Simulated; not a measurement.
# LaFeGe3, BLYP: a self-consistent calculation at fixed positions

Program: an electronic-structure code (development build), plane waves with its own PAW datasets. The cell is disordered. It was generated, and needn't be a real material.

## Input

Lengths are in Å, energies in eV and positions fractional. Keys for the starting density, mixing and convergence are left out.

```yaml
crystal:
  lattice:
    - [3.688281, 0.022217, -0.997126]
    - [1.037101, 5.204289, -0.229915]
    - [0.196491, 0.446532, 5.429702]
  atoms:
    - { symbol: La, position: [0.109713, 0.411065, 0.207433] }
    - { symbol: Fe, position: [0.924995, 0.905426, 0.83745] }
    - { symbol: Ge, position: [0.757817, 0.457241, 0.649724] }
    - { symbol: Ge, position: [0.328605, 0.884453, 0.529035] }
    - { symbol: Ge, position: [0.717056, 0.951684, 0.242454] }
kpoints:
  mp_grid: { grid: [5, 4, 4], shift: [0.0, 0.0, 0.5] }
magnetization:
  spin_polarized: false
scf:
  occupations: { method: fermi_dirac, width: 0.0435 }
  lower_state_search: "off"
hamiltonian:
  pseudopotentials: { kind: paw }
  xc: blyp
basis:
  ecutwfc: 420
```

## Result

- Free energy: -23671.1259 eV per cell, -4734.2252 eV per atom (its zero depends on the PAW datasets)
- Energy extrapolated to zero smearing: -23671.1065 eV per cell
- Valence electrons: 69
- k-points at the start of the run: 40
- Spin: not polarised

Electrons near each atom are the smooth valence density's integral over a sphere (radii in Å: La 1.40, Fe 1.40, Ge 1.40). The spheres may overlap, only waves up to 11 Å⁻¹ are summed, and the values aren't ionic charges.

| Atom | Electrons |
|---|---|
| La 1 | 8.38 |
| Fe 2 | 15.49 |
| Ge 3 | 12.95 |
| Ge 4 | 13.24 |
| Ge 5 | 13.18 |

Long-wave Fourier components of the smooth valence density, as its integral over the cell times exp(-iG·r), in electrons:

| h k l | d, Å | Re | Im |
|---|---|---|---|
| 0 0 1 | 5.288 | -9.13 | 4.67 |
| 0 1 0 | 5.175 | 14.3 | 12.4 |
| 0 1 1 | 3.887 | -1.83 | -5.99 |
| 1 0 0 | 3.631 | 8.66 | 14.2 |
| 0 1 -1 | 3.535 | 7.48 | 1.76 |
| 1 0 -1 | 3.396 | 15.5 | -1.81 |
| 1 1 0 | 3.340 | 0.66 | 0.26 |
| 1 1 -1 | 3.051 | -11.8 | 5.30 |
| 1 0 1 | 2.707 | 6.50 | 12.2 |
| 1 -1 0 | 2.704 | -1.00 | -0.95 |
| 1 -1 -1 | 2.666 | -5.19 | 3.31 |
| 0 0 2 | 2.644 | -10.9 | -4.60 |
| 1 1 1 | 2.641 | 7.32 | 32.8 |
| 0 2 0 | 2.587 | 21.0 | 30.6 |

This state isn't known to be the ground state.
